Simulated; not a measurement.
# Si4O2N4, PBE: a self-consistent calculation at fixed positions

Program: an electronic-structure code (development build), plane waves with its own PAW datasets. The cell is strained, with displaced atoms. It was generated, and needn't be a real material.

## Input

Lengths are in Å, energies in eV and positions fractional. Keys for the starting density, mixing and convergence are left out.

```yaml
crystal:
  lattice:
    - [4.621401, 2.800455, -0.031069]
    - [4.652996, -2.851735, 0.028746]
    - [0.001262, 0.052741, -4.981752]
  atoms:
    - { symbol: Si, position: [0.343143, 0.04526, 0.728406] }
    - { symbol: Si, position: [0.679593, 0.973377, 0.18317] }
    - { symbol: Si, position: [0.971477, 0.687156, 0.713592] }
    - { symbol: Si, position: [0.036303, 0.329241, 0.203831] }
    - { symbol: O, position: [0.195939, 0.818886, 0.77225] }
    - { symbol: O, position: [0.810537, 0.212434, 0.310257] }
    - { symbol: "N", position: [0.328158, 0.085044, 0.385393] }
    - { symbol: "N", position: [0.633977, 0.962048, 0.869103] }
    - { symbol: "N", position: [0.887033, 0.655875, 0.362643] }
    - { symbol: "N", position: [0.077127, 0.330353, 0.875888] }
kpoints:
  mp_grid: { grid: [4, 4, 4], shift: [0.0, 0.5, 0.0] }
magnetization:
  spin_polarized: false
scf:
  occupations: { method: fermi_dirac }
  lower_state_search: "off"
hamiltonian:
  pseudopotentials: { kind: paw }
  xc: pbe
basis:
  ecutwfc: 420
```

## Result

- Free energy: -5221.8701 eV per cell, -522.1870 eV per atom (its zero depends on the PAW datasets)
- Energy extrapolated to zero smearing: -5221.8701 eV per cell
- Valence electrons: 48
- k-points at the start of the run: 32
- Spin: not polarised

Electrons near each atom are the smooth valence density's integral over a sphere (radii in Å: Si 1.40, O 0.95, N 1.02). The spheres may overlap, only waves up to 11 Å⁻¹ are summed, and the values aren't ionic charges.

| Atom | Electrons |
|---|---|
| Si 1 | 6.03 |
| Si 2 | 5.06 |
| Si 3 | 4.63 |
| Si 4 | 5.82 |
| O 5 | 5.83 |
| O 6 | 5.78 |
| N 7 | 5.15 |
| N 8 | 5.45 |
| N 9 | 5.16 |
| N 10 | 5.27 |

Long-wave Fourier components of the smooth valence density, as its integral over the cell times exp(-iG·r), in electrons:

| h k l | d, Å | Re | Im |
|---|---|---|---|
| 0 0 1 | 4.981 | -0.67 | 0.47 |
| 0 1 0 | 4.850 | 9.44 | -2.03 |
| 1 0 0 | 4.802 | 8.14 | 0.15 |
| 1 1 0 | 4.637 | -9.66 | -1.84 |
| 0 1 -1 | 3.506 | 7.88 | -2.58 |
| 1 0 1 | 3.489 | 8.87 | -0.99 |
| 0 1 1 | 3.444 | -7.24 | 1.56 |
| 1 0 -1 | 3.426 | -9.41 | 0.56 |
| 1 1 1 | 3.395 | -2.00 | 1.65 |
| 1 1 -1 | 3.393 | 0.10 | 0.47 |
| 1 -1 0 | 2.825 | -8.57 | -0.83 |
| 1 2 0 | 2.725 | -4.78 | 1.11 |
| 2 1 0 | 2.699 | -4.02 | -1.95 |
| 0 0 2 | 2.490 | -8.44 | 14.8 |

This state isn't known to be the ground state.
